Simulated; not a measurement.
# I8Zr4, a composed functional: a self-consistent calculation at fixed positions

Program: an electronic-structure code (development build), plane waves with its own PAW datasets. The cell matches entry 1537359 of the Crystallography Open Database, at 0.990 times its volume per atom.

## Input

Lengths are in Å, energies in eV and positions fractional. Keys for the starting density, mixing and convergence are left out.

```yaml
crystal:
  lattice:
    - [6.79848776, 0.0, 0.0]
    - [0.0, 3.72865309, 0.0]
    - [-1.46829794, 0.0, 14.81512181]
  atoms:
    - { symbol: I, position: [0.0545, 0.25, 0.8901] }
    - { symbol: I, position: [0.9455, 0.75, 0.1099] }
    - { symbol: I, position: [0.4498, 0.25, 0.1473] }
    - { symbol: I, position: [0.5502, 0.75, 0.8527] }
    - { symbol: Zr, position: [0.688, 0.25, 0.9969] }
    - { symbol: Zr, position: [0.312, 0.75, 0.0031] }
    - { symbol: Zr, position: [0.1892, 0.25, 0.5036] }
    - { symbol: Zr, position: [0.8108, 0.75, 0.4964] }
    - { symbol: I, position: [0.6031, 0.25, 0.6095] }
    - { symbol: I, position: [0.3969, 0.75, 0.3905] }
    - { symbol: I, position: [0.8881, 0.25, 0.3528] }
    - { symbol: I, position: [0.1119, 0.75, 0.6472] }
kpoints:
  mp_grid: { grid: [3, 5, 2], shift: [0.0, 0.5, 0.5] }
magnetization:
  spin_polarized: false
scf:
  occupations: { method: fermi_dirac, width: 0.0191 }
  lower_state_search: "off"
hamiltonian:
  pseudopotentials: { kind: paw }
  xc: { exchange: r2scan, correlation: pbe }
basis:
  ecutwfc: 500
```

## Result

- Free energy: -77011.8719 eV per cell, -6417.6560 eV per atom (its zero depends on the PAW datasets)
- Energy extrapolated to zero smearing: -77011.8719 eV per cell
- Valence electrons: 184
- k-points at the start of the run: 9
- Spin: not polarised

Electrons near each atom are the smooth valence density's integral over a sphere (radii in Å: I 1.40, Zr 1.40). The spheres may overlap, only waves up to 11 Å⁻¹ are summed, and the values aren't ionic charges.

| Atom | Electrons |
|---|---|
| I 1 | 15.19 |
| I 2 | 15.19 |
| I 3 | 15.20 |
| I 4 | 15.20 |
| Zr 5 | 9.99 |
| Zr 6 | 9.99 |
| Zr 7 | 10.00 |
| Zr 8 | 10.00 |
| I 9 | 15.19 |
| I 10 | 15.19 |
| I 11 | 15.20 |
| I 12 | 15.20 |

Long-wave Fourier components of the smooth valence density, as its integral over the cell times exp(-iG·r), in electrons:

| h k l | d, Å | Re | Im |
|---|---|---|---|
| 0 0 1 | 14.815 | -0.07 | 0.00 |
| 0 0 2 | 7.408 | 36.5 | 0.00 |
| 1 0 0 | 6.765 | -1.43 | 0.00 |
| 1 0 -1 | 6.397 | -8.90 | 0.00 |
| 1 0 1 | 5.937 | -2.75 | 0.00 |
| 1 0 -2 | 5.261 | 3.28 | 0.00 |
| 0 0 3 | 4.938 | -0.18 | 0.00 |
| 1 0 2 | 4.767 | 0.73 | 0.00 |
| 1 0 -3 | 4.190 | 10.0 | 0.00 |
| 1 0 3 | 3.814 | 4.39 | 0.00 |
| 0 0 4 | 3.704 | -54.9 | 0.00 |
| 0 1 1 | 3.616 | -6.92 | 0.00 |
| 0 1 -1 | 3.616 | 6.92 | 0.00 |
| 1 0 -4 | 3.393 | -16.8 | 0.00 |

This state isn't known to be the ground state.
